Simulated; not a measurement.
# Se6AuO2, r2SCANh: a self-consistent calculation at fixed positions

Program: an electronic-structure code (development build), plane waves with its own PAW datasets. The cell is a known structure type with other elements put in, then strained and with its atoms displaced. It was generated, and needn't be a real material.

## Input

Lengths are in Å, energies in eV and positions fractional. Keys for the starting density, mixing and convergence are left out.

```yaml
crystal:
  lattice:
    - [6.116409, -0.008267, 0.003299]
    - [-1.300107, 6.046341, -0.021883]
    - [-0.063595, -1.285334, 6.055422]
  atoms:
    - { symbol: Se, position: [0.311641, 0.952468, 0.197648] }
    - { symbol: Se, position: [0.69312, 0.044131, 0.792027] }
    - { symbol: Au, position: [0.999581, 0.995763, 0.997937] }
    - { symbol: Se, position: [0.225613, 0.315727, 0.9107] }
    - { symbol: Se, position: [0.77565, 0.674016, 0.085877] }
    - { symbol: O, position: [0.45971, 0.565021, 0.451466] }
    - { symbol: O, position: [0.538347, 0.433572, 0.553436] }
    - { symbol: Se, position: [0.083556, 0.763493, 0.675894] }
    - { symbol: Se, position: [0.919955, 0.235801, 0.320962] }
kpoints:
  mp_grid: { grid: [2, 2, 2], shift: [0, 0, 0] }
magnetization:
  spin_polarized: false
scf:
  occupations: { method: fermi_dirac }
hamiltonian:
  pseudopotentials: { kind: paw }
  xc: r2scanh
basis:
  ecutwfc: 500
```

## Result

The hybrid ran on the mesh above. Its free energy and density were then corrected to a 3×3×3 mesh, by adding the change that an r2SCAN run showed between the two meshes.

- Free energy: -47151.2609 eV per cell, -5239.0290 eV per atom (its zero depends on the PAW datasets)
- Valence electrons: 127
- k-points at the start of the run: 8
- Spin: not polarised

Electrons near each atom are the smooth valence density's integral over a sphere (radii in Å: Se 1.40, Au 1.40, O 0.95). The spheres may overlap, only waves up to 11 Å⁻¹ are summed, and the values aren't ionic charges.

| Atom | Electrons |
|---|---|
| Se 1 | 14.77 |
| Se 2 | 14.76 |
| Au 3 | 18.62 |
| Se 4 | 14.79 |
| Se 5 | 14.79 |
| O 6 | 5.70 |
| O 7 | 5.70 |
| Se 8 | 14.78 |
| Se 9 | 14.76 |

Long-wave Fourier components of the smooth valence density, as its integral over the cell times exp(-iG·r), in electrons:

| h k l | d, Å | Re | Im |
|---|---|---|---|
| 0 0 1 | 6.051 | 26.2 | 0.78 |
| 1 0 0 | 5.969 | 24.7 | -0.15 |
| 0 1 0 | 5.908 | 23.8 | 0.30 |
| 0 1 -1 | 4.759 | 23.7 | -0.30 |
| 1 -1 0 | 4.749 | 18.1 | -0.59 |
| 1 0 -1 | 4.371 | 13.9 | -0.30 |
| 1 0 1 | 4.137 | 15.3 | -0.18 |
| 1 -1 1 | 3.987 | 20.4 | -0.59 |
| 0 1 1 | 3.841 | 16.5 | 0.86 |
| 1 1 0 | 3.805 | 11.4 | -0.28 |
| 1 -1 -1 | 3.526 | 26.4 | -2.18 |
| 1 1 -1 | 3.502 | 22.4 | -1.30 |
| 0 0 2 | 3.026 | -2.94 | -1.12 |
| 1 1 1 | 2.998 | -59.6 | -0.89 |

This state isn't known to be the ground state.
